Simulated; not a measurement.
# Ti4Tm2In2, BLYP: a self-consistent calculation at fixed positions

Program: an electronic-structure code (development build), plane waves with its own PAW datasets. The cell is a known structure type with other elements put in, at an estimated volume. It was generated, and needn't be a real material.

## Input

Lengths are in Å, energies in eV and positions fractional. Keys for the starting density, mixing and convergence are left out.

```yaml
crystal:
  lattice:
    - [2.2497306, 3.89664462, 0.0]
    - [-2.2497306, 3.89664462, 0.0]
    - [0.0, 0.0, 8.94359141]
  atoms:
    - { symbol: Ti, position: [0.3333, 0.3334, 0.5775] }
    - { symbol: Ti, position: [0.6666, 0.6667, 0.0775] }
    - { symbol: Ti, position: [0.3333, 0.3334, 0.9225] }
    - { symbol: Ti, position: [0.6667, 0.6667, 0.4225] }
    - { symbol: Tm, position: [0.3333, 0.3334, 0.25] }
    - { symbol: Tm, position: [0.6666, 0.6667, 0.75] }
    - { symbol: In, position: [0.0, 0.0, 0.0] }
    - { symbol: In, position: [0.0, 0.0, 0.5] }
kpoints:
  mp_grid: { grid: [5, 5, 2], shift: [0.0, 0.0, 0.0] }
magnetization:
  spin_polarized: false
scf:
  occupations: { method: fermi_dirac }
  lower_state_search: "off"
hamiltonian:
  pseudopotentials: { kind: paw }
  xc: blyp
basis:
  ecutwfc: 420
```

## Result

- Free energy: -47117.3899 eV per cell, -5889.6737 eV per atom (its zero depends on the PAW datasets)
- Energy extrapolated to zero smearing: -47117.0408 eV per cell
- Valence electrons: 120
- k-points at the start of the run: 26
- Spin: not polarised

Electrons near each atom are the smooth valence density's integral over a sphere (radii in Å: Ti 1.40, Tm 1.40, In 1.40). The spheres may overlap, only waves up to 11 Å⁻¹ are summed, and the values aren't ionic charges.

| Atom | Electrons |
|---|---|
| Ti 1 | 11.10 |
| Ti 2 | 11.11 |
| Ti 3 | 11.11 |
| Ti 4 | 11.10 |
| Tm 5 | 21.11 |
| Tm 6 | 21.11 |
| In 7 | 11.90 |
| In 8 | 11.90 |

Long-wave Fourier components of the smooth valence density, as its integral over the cell times exp(-iG·r), in electrons:

| h k l | d, Å | Re | Im |
|---|---|---|---|
| 0 0 2 | 4.472 | 3.34 | 0.00 |
| 0 1 0 | 3.897 | -17.0 | 0.01 |
| 1 0 0 | 3.897 | -17.0 | -0.01 |
| 1 1 0 | 3.897 | -17.0 | 0.00 |
| 0 1 1 | 3.572 | -16.5 | 0.01 |
| 0 1 -1 | 3.572 | 16.5 | -0.01 |
| 1 0 1 | 3.572 | -16.5 | -0.01 |
| 1 0 -1 | 3.572 | 16.5 | 0.00 |
| 1 1 1 | 3.572 | 16.5 | 0.00 |
| 1 1 -1 | 3.572 | -16.5 | 0.00 |
| 0 1 2 | 2.938 | 22.3 | 0.00 |
| 0 1 -2 | 2.938 | 22.3 | 0.00 |
| 1 0 2 | 2.938 | 22.3 | 0.01 |
| 1 0 -2 | 2.938 | 22.3 | 0.00 |

This state isn't known to be the ground state.
